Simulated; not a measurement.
# Li2Co2F8, r2SCAN: a self-consistent calculation at fixed positions

Program: an electronic-structure code (development build), plane waves with its own PAW datasets. The cell is strained, with displaced atoms. It was generated, and needn't be a real material.

## Input

Lengths are in Å, energies in eV and positions fractional. Keys for the starting density, mixing and convergence are left out.

```yaml
crystal:
  lattice:
    - [5.358925, 0.043802, 0.0142]
    - [0.037494, 4.570878, 0.092952]
    - [-2.218267, 0.082764, 4.902801]
  atoms:
    - { symbol: Li, position: [0.509849, 0.528761, 0.990386] }
    - { symbol: Li, position: [0.483982, 0.990293, 0.474256] }
    - { symbol: Co, position: [0.955262, 0.975312, 0.006082] }
    - { symbol: Co, position: [0.023802, 0.487668, 0.509362] }
    - { symbol: F, position: [0.867897, 0.755722, 0.682904] }
    - { symbol: F, position: [0.155213, 0.252816, 0.84357] }
    - { symbol: F, position: [0.140071, 0.197353, 0.33285] }
    - { symbol: F, position: [0.856028, 0.69164, 0.156335] }
    - { symbol: F, position: [0.337702, 0.666032, 0.637686] }
    - { symbol: F, position: [0.630896, 0.187866, 0.856171] }
    - { symbol: F, position: [0.688214, 0.305228, 0.406068] }
    - { symbol: F, position: [0.329378, 0.798499, 0.102327] }
kpoints:
  mp_grid: { grid: [4, 4, 4], shift: [0.0, 0.0, 0.0] }
magnetization:
  spin_polarized: false
scf:
  occupations: { method: gaussian, width: 0.0492 }
  lower_state_search: "off"
hamiltonian:
  pseudopotentials: { kind: paw }
  xc: r2scan
basis:
  ecutwfc: 500
```

## Result

- Free energy: -17156.3973 eV per cell, -1429.6998 eV per atom (its zero depends on the PAW datasets)
- Energy extrapolated to zero smearing: -17156.3973 eV per cell
- Valence electrons: 96
- k-points at the start of the run: 36
- Spin: not polarised

Electrons near each atom are the smooth valence density's integral over a sphere (radii in Å: Li 1.40, Co 1.39, F 0.96). The spheres may overlap, only waves up to 11 Å⁻¹ are summed, and the values aren't ionic charges.

| Atom | Electrons |
|---|---|
| Li 1 | 4.18 |
| Li 2 | 3.47 |
| Co 3 | 17.56 |
| Co 4 | 17.63 |
| F 5 | 6.73 |
| F 6 | 6.69 |
| F 7 | 6.74 |
| F 8 | 6.82 |
| F 9 | 6.80 |
| F 10 | 6.73 |
| F 11 | 6.73 |
| F 12 | 6.72 |

Long-wave Fourier components of the smooth valence density, as the integral over the cell of the density times exp(-iG·r), in electrons:

| h k l | d, Å | Re | Im |
|---|---|---|---|
| 0 0 1 | 4.906 | 0.96 | 2.92 |
| 1 0 0 | 4.886 | 26.4 | 0.80 |
| 0 1 0 | 4.567 | -1.25 | 1.23 |
| 1 0 -1 | 4.508 | -1.63 | 5.86 |
| 0 1 1 | 3.413 | 26.1 | 3.90 |
| 1 1 0 | 3.391 | -0.44 | 4.49 |
| 1 -1 0 | 3.285 | -0.64 | 1.67 |
| 0 1 -1 | 3.277 | 25.5 | 7.62 |
| 1 -1 -1 | 3.222 | 31.4 | -1.23 |
| 1 1 -1 | 3.196 | 31.4 | 4.78 |
| 1 0 1 | 2.915 | -0.32 | 1.44 |
| 1 0 -2 | 2.676 | 15.5 | 4.58 |
| 2 0 -1 | 2.667 | -0.89 | 8.30 |
| 1 1 1 | 2.507 | 10.5 | 3.09 |

This state isn't known to be the ground state. Spin polarisation was switched off, and a magnetic state may lie much lower.
